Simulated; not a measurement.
# Sn2NdNi2, a composed functional: a self-consistent calculation at fixed positions

Program: an electronic-structure code (development build), plane waves with its own PAW datasets. The cell matches entry 1539403 of the Crystallography Open Database, at 1.000 times its volume per atom.

## Input

Lengths are in Å, energies in eV and positions fractional. Keys for the starting density, mixing and convergence are left out.

```yaml
crystal:
  lattice:
    - [-2.20532306, 2.20532306, 5.05959405]
    - [2.20532306, -2.20532306, 5.05959405]
    - [2.20532306, 2.20532306, -5.05959405]
  atoms:
    - { symbol: Sn, position: [0.38, 0.38, 0.0] }
    - { symbol: Sn, position: [0.62, 0.62, 0.0] }
    - { symbol: Nd, position: [0.0, 0.0, 0.0] }
    - { symbol: Ni, position: [0.75, 0.25, 0.5] }
    - { symbol: Ni, position: [0.25, 0.75, 0.5] }
kpoints:
  mp_grid: { grid: [5, 5, 6], shift: [0.0, 0.0, 0.5] }
magnetization:
  spin_polarized: false
scf:
  occupations: { method: fermi_dirac }
  lower_state_search: "off"
hamiltonian:
  pseudopotentials: { kind: paw }
  xc: { exchange: slater, correlation: lda }
basis:
  ecutwfc: 420
```

## Result

- Free energy: -30450.0428 eV per cell, -6090.0086 eV per atom (its zero depends on the PAW datasets)
- Energy extrapolated to zero smearing: -30449.6915 eV per cell
- Valence electrons: 78
- k-points at the start of the run: 45
- Spin: not polarised

Electrons near each atom are the smooth valence density's integral over a sphere (radii in Å: Sn 1.40, Nd 1.40, Ni 1.38). The spheres may overlap, only waves up to 11 Å⁻¹ are summed, and the values aren't ionic charges.

| Atom | Electrons |
|---|---|
| Sn 1 | 12.66 |
| Sn 2 | 12.66 |
| Nd 3 | 11.48 |
| Ni 4 | 17.67 |
| Ni 5 | 17.67 |

Long-wave Fourier components of the smooth valence density, as its integral over the cell times exp(-iG·r), in electrons:

| h k l | d, Å | Re | Im |
|---|---|---|---|
| 1 1 -1 | 5.060 | -20.7 | 0.00 |
| 0 1 0 | 4.043 | -5.91 | 0.00 |
| 0 1 -1 | 4.043 | -5.91 | 0.00 |
| 1 0 0 | 4.043 | -5.91 | 0.00 |
| 1 0 -1 | 4.043 | -5.91 | 0.00 |
| 0 0 1 | 3.119 | -4.13 | 0.00 |
| 1 -1 0 | 3.119 | -4.13 | 0.00 |
| 1 2 -2 | 2.679 | 14.9 | 0.00 |
| 1 2 -1 | 2.679 | 14.9 | 0.00 |
| 2 1 -2 | 2.679 | 14.9 | 0.00 |
| 2 1 -1 | 2.679 | 14.9 | 0.00 |
| 0 2 -1 | 2.655 | 32.0 | 0.00 |
| 1 1 0 | 2.655 | 32.0 | 0.00 |
| 1 1 -2 | 2.655 | 32.0 | 0.00 |

This state isn't known to be the ground state.
